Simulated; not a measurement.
# Ag8Tl4Rb2, a composed functional: a self-consistent calculation at fixed positions

Program: an electronic-structure code (development build), plane waves with its own PAW datasets. The cell is a known structure type with other elements put in, then strained and with its atoms displaced. It was generated, and needn't be a real material.

## Input

Lengths are in Å, energies in eV and positions fractional. Keys for the starting density, mixing and convergence are left out.

```yaml
crystal:
  lattice:
    - [-4.661447, 4.702786, 4.323663]
    - [4.557216, -4.642651, 4.148146]
    - [4.477957, 4.459161, -4.259448]
  atoms:
    - { symbol: Ag, position: [0.99169, 0.47059, 0.804775] }
    - { symbol: Ag, position: [0.484292, 0.66239, 0.519473] }
    - { symbol: Ag, position: [0.676132, 0.149362, 0.157325] }
    - { symbol: Ag, position: [0.190665, 0.986587, 0.456535] }
    - { symbol: Ag, position: [0.561471, 0.356365, 0.573666] }
    - { symbol: Ag, position: [0.026965, 0.516516, 0.177108] }
    - { symbol: Ag, position: [0.882363, 0.963144, 0.532213] }
    - { symbol: Ag, position: [0.314952, 0.859128, 0.831719] }
    - { symbol: Tl, position: [0.655269, 0.15189, 0.765574] }
    - { symbol: Tl, position: [0.116222, 0.375864, 0.452386] }
    - { symbol: Tl, position: [0.339631, 0.846629, 0.192568] }
    - { symbol: Tl, position: [0.939611, 0.718953, 0.587289] }
    - { symbol: Rb, position: [0.33087, 0.264917, 0.000935] }
    - { symbol: Rb, position: [0.729104, 0.701335, 0.995113] }
kpoints:
  mp_grid: { grid: [3, 3, 3], shift: [0.0, 0.0, 0.0] }
magnetization:
  spin_polarized: false
scf:
  occupations: { method: gaussian, width: 0.0761 }
  lower_state_search: "off"
hamiltonian:
  pseudopotentials: { kind: paw }
  xc:
    exchange: { pbe: { weight: 1.0, kappa: 0.991, mu: 0.1814 } }
    correlation: pbe
basis:
  ecutwfc: 420
```

## Result

- Free energy: -112526.0196 eV per cell, -8037.5728 eV per atom (its zero depends on the PAW datasets)
- Energy extrapolated to zero smearing: -112526.0133 eV per cell
- Valence electrons: 222
- k-points at the start of the run: 14
- Spin: not polarised

Electrons near each atom are the smooth valence density's integral over a sphere (radii in Å: Ag 1.40, Tl 1.40, Rb 1.40). The spheres may overlap, only waves up to 11 Å⁻¹ are summed, and the values aren't ionic charges.

| Atom | Electrons |
|---|---|
| Ag 1 | 18.14 |
| Ag 2 | 18.05 |
| Ag 3 | 18.10 |
| Ag 4 | 18.11 |
| Ag 5 | 18.12 |
| Ag 6 | 18.15 |
| Ag 7 | 18.32 |
| Ag 8 | 18.27 |
| Tl 9 | 11.39 |
| Tl 10 | 11.36 |
| Tl 11 | 11.38 |
| Tl 12 | 11.66 |
| Rb 13 | 7.51 |
| Rb 14 | 7.51 |

Long-wave Fourier components of the smooth valence density, as its integral over the cell times exp(-iG·r), in electrons:

| h k l | d, Å | Re | Im |
|---|---|---|---|
| 1 -1 0 | 6.561 | -42.8 | -12.0 |
| 0 0 1 | 6.303 | -35.2 | 13.3 |
| 1 0 0 | 6.259 | 7.45 | -4.65 |
| 1 0 -1 | 6.253 | 3.30 | 6.31 |
| 0 1 -1 | 6.176 | -1.91 | -3.78 |
| 0 1 0 | 6.103 | 1.11 | 7.36 |
| 1 -1 1 | 4.578 | -39.0 | 6.48 |
| 1 -1 -1 | 4.514 | -61.8 | -1.95 |
| 1 1 -1 | 4.235 | -37.4 | -6.13 |
| 2 -1 0 | 3.762 | -18.1 | 12.5 |
| 2 -1 -1 | 3.742 | 3.91 | -1.89 |
| 1 -2 1 | 3.693 | -30.6 | 18.5 |
| 1 -2 0 | 3.661 | 13.9 | -22.2 |
| 1 0 1 | 3.632 | -7.59 | -2.80 |

This state isn't known to be the ground state.
